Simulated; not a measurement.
# RhLa, a composed functional +U: a self-consistent calculation at fixed positions

Program: an electronic-structure code (development build), plane waves with its own PAW datasets. The cell is a known structure type with other elements put in, at an estimated volume. It was generated, and needn't be a real material.

## Input

Lengths are in Å, energies in eV and positions fractional. Keys for the starting density, mixing and convergence are left out.

```yaml
crystal:
  lattice:
    - [3.74515854, 0.0, 0.0]
    - [0.0, 3.74515854, 0.0]
    - [0.0, 0.0, 3.74515854]
  atoms:
    - { symbol: Rh, position: [0.0, 0.0, 0.0] }
    - { symbol: La, position: [0.5, 0.5, 0.5] }
kpoints:
  mp_grid: { grid: [5, 5, 5], shift: [0.0, 0.0, 0.0] }
magnetization:
  spin_polarized: false
scf:
  occupations: { method: fermi_dirac, width: 0.0431 }
  lower_state_search: "off"
hamiltonian:
  pseudopotentials: { kind: paw }
  xc: { exchange: { slater: 0.86, rpbe: 0.14 }, correlation: pbesol }
  hubbard:
    projectors: all-electron-ortho-atomic
    sites: [{ species: Rh, l: d, u_eff: 1.13 }]
basis:
  ecutwfc: 420
```

## Result

- Free energy: -12318.9876 eV per cell, -6159.4938 eV per atom (its zero depends on the PAW datasets)
- Energy extrapolated to zero smearing: -12318.9873 eV per cell
- Valence electrons: 28
- k-points at the start of the run: 10
- Spin: not polarised

Electrons near each atom are the smooth valence density's integral over a sphere (radii in Å: Rh 1.40, La 1.40). The spheres may overlap, only waves up to 11 Å⁻¹ are summed, and the values aren't ionic charges.

| Atom | Electrons |
|---|---|
| Rh 1 | 16.04 |
| La 2 | 8.15 |

Eigenvalues of the Hubbard occupation matrices (for one spin):

- Rh 1 4d: 0.79 0.79 0.88 0.88 0.88

Long-wave Fourier components of the smooth valence density, as the integral over the cell of the density times exp(-iG·r), in electrons:

| h k l | d, Å | Re | Im |
|---|---|---|---|
| 0 0 1 | 3.745 | 7.11 | 0.00 |
| 0 1 0 | 3.745 | 7.11 | 0.00 |
| 1 0 0 | 3.745 | 7.11 | 0.00 |
| 0 1 1 | 2.648 | 12.6 | 0.00 |
| 0 1 -1 | 2.648 | 12.6 | 0.00 |
| 1 0 1 | 2.648 | 12.6 | 0.00 |
| 1 0 -1 | 2.648 | 12.6 | 0.00 |
| 1 1 0 | 2.648 | 12.6 | 0.00 |
| 1 -1 0 | 2.648 | 12.6 | 0.00 |
| 1 1 1 | 2.162 | 5.48 | 0.00 |
| 1 1 -1 | 2.162 | 5.48 | 0.00 |
| 1 -1 1 | 2.162 | 5.48 | 0.00 |
| 1 -1 -1 | 2.162 | 5.48 | 0.00 |
| 0 0 2 | 1.873 | 7.00 | 0.00 |

This state isn't known to be the ground state.
